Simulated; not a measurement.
# N2Tm2Bi, r2SCAN: a self-consistent calculation at fixed positions

Program: an electronic-structure code (development build), plane waves with its own PAW datasets. The cell is a known structure type with other elements put in, then strained and with its atoms displaced. It was generated, and needn't be a real material.

## Input

Lengths are in Å, energies in eV and positions fractional. Keys for the starting density, mixing and convergence are left out.

```yaml
crystal:
  lattice:
    - [0.019961, 3.911635, 0.038258]
    - [4.037798, 0.019961, 0.026967]
    - [1.985819, 1.904709, -6.291534]
  atoms:
    - { symbol: "N", position: [0.247437, 0.780965, 0.491404] }
    - { symbol: "N", position: [0.753126, 0.24391, 0.489965] }
    - { symbol: Tm, position: [0.358368, 0.360066, 0.321032] }
    - { symbol: Tm, position: [0.67236, 0.653202, 0.680965] }
    - { symbol: Bi, position: [0.998375, 0.004624, 0.998338] }
kpoints:
  mp_grid: { grid: [5, 5, 3], shift: [0.0, 0.5, 0.0] }
magnetization:
  spin_polarized: false
scf:
  occupations: { method: gaussian, width: 0.0178 }
  lower_state_search: standard
hamiltonian:
  pseudopotentials: { kind: paw }
  xc: r2scan
basis:
  ecutwfc: 500
```

## Result

- Free energy: -39027.5692 eV per cell, -7805.5138 eV per atom (its zero depends on the PAW datasets)
- Energy extrapolated to zero smearing: -39027.5679 eV per cell
- Valence electrons: 71
- k-points at the start of the run: 38
- Spin: not polarised

Electrons near each atom are the smooth valence density's integral over a sphere (radii in Å: N 1.02, Tm 1.40, Bi 1.40). The spheres may overlap, only waves up to 11 Å⁻¹ are summed, and the values aren't ionic charges.

| Atom | Electrons |
|---|---|
| N 1 | 4.74 |
| N 2 | 4.75 |
| Tm 3 | 21.06 |
| Tm 4 | 20.95 |
| Bi 5 | 12.81 |

Long-wave Fourier components of the smooth valence density, as its integral over the cell times exp(-iG·r), in electrons:

| h k l | d, Å | Re | Im |
|---|---|---|---|
| 0 0 1 | 6.323 | -14.3 | -0.31 |
| 0 1 0 | 3.861 | -10.7 | 0.54 |
| 0 1 1 | 3.831 | -7.49 | 0.63 |
| 1 0 0 | 3.757 | -9.46 | 1.97 |
| 1 0 1 | 3.716 | -8.57 | 2.07 |
| 0 0 2 | 3.161 | -5.13 | 1.28 |
| 0 1 -1 | 2.935 | 37.4 | -1.28 |
| 0 1 2 | 2.897 | 39.2 | -1.70 |
| 1 0 -1 | 2.895 | 37.8 | -2.74 |
| 1 0 2 | 2.840 | 37.5 | -3.06 |
| 1 1 1 | 2.823 | 30.6 | -4.27 |
| 1 -1 0 | 2.795 | 30.8 | -1.87 |
| 1 1 0 | 2.600 | 3.14 | 0.70 |
| 1 -1 -1 | 2.561 | -1.46 | 0.95 |

This state isn't known to be the ground state.
